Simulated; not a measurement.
# NbP, PBE0: a self-consistent calculation at fixed positions

Program: an electronic-structure code (development build), plane waves with its own PAW datasets. The cell is a known structure type with other elements put in, at an estimated volume. It was generated, and needn't be a real material.

## Input

Lengths are in Å, energies in eV and positions fractional. Keys for the starting density, mixing and convergence are left out.

```yaml
crystal:
  lattice:
    - [0.0, 2.513029, 2.513029]
    - [2.513029, 0.0, 2.513029]
    - [2.513029, 2.513029, 0.0]
  atoms:
    - { symbol: Nb, position: [0.0, 0.0, 0.0] }
    - { symbol: P, position: [0.5, 0.5, 0.5] }
kpoints:
  mp_grid: { grid: [4, 4, 4], shift: [0, 0, 0] }
magnetization:
  spin_polarized: false
scf:
  occupations: { method: fermi_dirac, width: 0.0454 }
hamiltonian:
  pseudopotentials: { kind: paw }
  xc: pbe0
basis:
  ecutwfc: 420
```

## Result

The hybrid ran on the mesh above. Its free energy and density were then corrected to a 6×6×6 mesh, by adding the change that a PBE run showed between the two meshes.

- Free energy: -5311.5149 eV per cell, -2655.7575 eV per atom (its zero depends on the PAW datasets)
- Valence electrons: 18
- k-points at the start of the run: 8
- Spin: not polarised

Electrons near each atom are the smooth valence density's integral over a sphere (radii in Å: Nb 1.40, P 1.39). The spheres may overlap, only waves up to 11 Å⁻¹ are summed, and the values aren't ionic charges.

| Atom | Electrons |
|---|---|
| Nb 1 | 11.48 |
| P 2 | 5.13 |

Long-wave Fourier components of the smooth valence density, as its integral over the cell times exp(-iG·r), in electrons:

| h k l | d, Å | Re | Im |
|---|---|---|---|
| 0 0 1 | 2.902 | 4.80 | 0.00 |
| 0 1 0 | 2.902 | 4.80 | 0.00 |
| 1 0 0 | 2.902 | 4.80 | 0.00 |
| 1 1 1 | 2.902 | 4.80 | 0.00 |
| 0 1 1 | 2.513 | 6.45 | 0.00 |
| 1 0 1 | 2.513 | 6.45 | 0.00 |
| 1 1 0 | 2.513 | 6.45 | 0.00 |
| 1 2 1 | 1.777 | 2.89 | 0.00 |
| 2 1 1 | 1.777 | 2.89 | 0.00 |
| 0 1 -1 | 1.777 | 2.89 | 0.00 |
| 1 0 -1 | 1.777 | 2.89 | 0.00 |
| 1 1 2 | 1.777 | 2.89 | 0.00 |
| 1 -1 0 | 1.777 | 2.89 | 0.00 |
| 0 1 2 | 1.515 | 2.08 | 0.00 |

This state isn't known to be the ground state.
